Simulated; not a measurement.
# La2Si4Al2, r2SCAN: a self-consistent calculation at fixed positions

Program: an electronic-structure code (development build), plane waves with its own PAW datasets. The cell matches entry 7222181 of the Crystallography Open Database, at 1.036 times its volume per atom.

## Input

Lengths are in Å, energies in eV and positions fractional. Keys for the starting density, mixing and convergence are left out.

```yaml
crystal:
  lattice:
    - [2.122571, 3.676398, 0.0]
    - [-2.122571, 3.676398, 0.0]
    - [0.0, 0.0, 11.570945]
  atoms:
    - { symbol: La, position: [0.0, 0.0, 0.1867] }
    - { symbol: La, position: [0.0, 0.0, 0.8133] }
    - { symbol: Si, position: [0.3333, 0.3334, 0.9935] }
    - { symbol: Si, position: [0.6667, 0.6666, 0.0065] }
    - { symbol: Si, position: [0.3333, 0.3334, 0.3593] }
    - { symbol: Si, position: [0.6667, 0.6666, 0.6407] }
    - { symbol: Al, position: [0.3333, 0.3334, 0.583] }
    - { symbol: Al, position: [0.6667, 0.6666, 0.417] }
kpoints:
  mp_grid: { grid: [5, 5, 2], shift: [0.0, 0.0, 0.0] }
magnetization:
  spin_polarized: false
scf:
  occupations: { method: fermi_dirac, width: 0.0133 }
  lower_state_search: "off"
hamiltonian:
  pseudopotentials: { kind: paw }
  xc: r2scan
basis:
  ecutwfc: 500
```

## Result

- Free energy: -16170.7757 eV per cell, -2021.3470 eV per atom (its zero depends on the PAW datasets)
- Energy extrapolated to zero smearing: -16170.7735 eV per cell
- Valence electrons: 44
- k-points at the start of the run: 18
- Spin: not polarised

Electrons near each atom are the smooth valence density's integral over a sphere (radii in Å: La 1.40, Si 1.40, Al 1.40). The spheres may overlap, only waves up to 11 Å⁻¹ are summed, and the values aren't ionic charges.

| Atom | Electrons |
|---|---|
| La 1 | 8.19 |
| La 2 | 8.19 |
| Si 3 | 3.41 |
| Si 4 | 3.41 |
| Si 5 | 3.45 |
| Si 6 | 3.45 |
| Al 7 | 2.08 |
| Al 8 | 2.08 |

Long-wave Fourier components of the smooth valence density, as its integral over the cell times exp(-iG·r), in electrons:

| h k l | d, Å | Re | Im |
|---|---|---|---|
| 0 0 1 | 11.571 | 5.87 | 0.00 |
| 0 0 2 | 5.785 | -4.72 | 0.00 |
| 0 0 3 | 3.857 | -3.55 | 0.00 |
| 0 1 0 | 3.676 | 6.20 | 0.00 |
| 1 0 0 | 3.676 | 6.21 | 0.00 |
| 1 1 0 | 3.676 | 6.21 | 0.00 |
| 0 1 1 | 3.504 | 2.72 | 0.00 |
| 0 1 -1 | 3.504 | 5.42 | 0.00 |
| 1 0 1 | 3.504 | 2.72 | 0.00 |
| 1 0 -1 | 3.504 | 5.42 | 0.00 |
| 1 1 1 | 3.504 | 5.42 | 0.00 |
| 1 1 -1 | 3.504 | 2.72 | 0.00 |
| 0 1 2 | 3.103 | -5.58 | 0.00 |
| 0 1 -2 | 3.103 | -8.49 | 0.00 |

This state isn't known to be the ground state.
